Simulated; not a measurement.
# Pb2S2P6, r2SCAN: a self-consistent calculation at fixed positions

Program: an electronic-structure code (development build), plane waves with its own PAW datasets. The cell is a known structure type with other elements put in, at an estimated volume. It was generated, and needn't be a real material.

## Input

Lengths are in Å, energies in eV and positions fractional. Keys for the starting density, mixing and convergence are left out.

```yaml
crystal:
  lattice:
    - [5.005647, 0.0, 0.0]
    - [0.0, 5.925664, 0.0]
    - [-1.990292, 0.0, 6.832825]
  atoms:
    - { symbol: Pb, position: [0.6458, 0.25, 0.2806] }
    - { symbol: Pb, position: [0.3542, 0.75, 0.7194] }
    - { symbol: S, position: [0.0857, 0.75, 0.1756] }
    - { symbol: S, position: [0.9143, 0.25, 0.8244] }
    - { symbol: P, position: [0.7408, 0.75, 0.1409] }
    - { symbol: P, position: [0.2592, 0.25, 0.8591] }
    - { symbol: P, position: [0.1996, 0.527, 0.3269] }
    - { symbol: P, position: [0.8004, 0.027, 0.6731] }
    - { symbol: P, position: [0.8004, 0.473, 0.6731] }
    - { symbol: P, position: [0.1996, 0.973, 0.3269] }
kpoints:
  mp_grid: { grid: [4, 3, 3], shift: [0.0, 0.0, 0.5] }
magnetization:
  spin_polarized: false
scf:
  occupations: { method: gaussian, width: 0.017 }
  lower_state_search: "off"
hamiltonian:
  pseudopotentials: { kind: paw }
  xc: r2scan
basis:
  ecutwfc: 500
```

## Result

- Free energy: -30186.5495 eV per cell, -3018.6549 eV per atom (its zero depends on the PAW datasets)
- Energy extrapolated to zero smearing: -30186.5484 eV per cell
- Valence electrons: 70
- k-points at the start of the run: 14
- Spin: not polarised

Electrons near each atom are the smooth valence density's integral over a sphere (radii in Å: Pb 1.40, S 1.32, P 1.39). The spheres may overlap, only waves up to 11 Å⁻¹ are summed, and the values aren't ionic charges.

| Atom | Electrons |
|---|---|
| Pb 1 | 11.95 |
| Pb 2 | 11.95 |
| S 3 | 7.48 |
| S 4 | 7.48 |
| P 5 | 5.37 |
| P 6 | 5.37 |
| P 7 | 5.34 |
| P 8 | 5.34 |
| P 9 | 5.34 |
| P 10 | 5.34 |

Long-wave Fourier components of the smooth valence density, as its integral over the cell times exp(-iG·r), in electrons:

| h k l | d, Å | Re | Im |
|---|---|---|---|
| 0 0 1 | 6.833 | -2.49 | 0.00 |
| 1 0 0 | 4.806 | -1.72 | 0.00 |
| 1 0 -1 | 4.580 | -3.03 | 0.00 |
| 0 1 1 | 4.477 | -5.91 | 0.00 |
| 0 1 -1 | 4.477 | 5.91 | 0.00 |
| 1 1 0 | 3.733 | 14.4 | 0.00 |
| 1 -1 0 | 3.733 | -14.4 | 0.00 |
| 1 1 -1 | 3.623 | -21.1 | 0.00 |
| 1 -1 -1 | 3.623 | 21.1 | 0.00 |
| 1 0 1 | 3.498 | 9.03 | 0.00 |
| 0 0 2 | 3.416 | -25.5 | 0.00 |
| 1 0 -2 | 3.246 | 1.39 | 0.00 |
| 1 1 1 | 3.012 | 9.25 | 0.00 |
| 1 -1 1 | 3.012 | -9.25 | 0.00 |

This state isn't known to be the ground state.
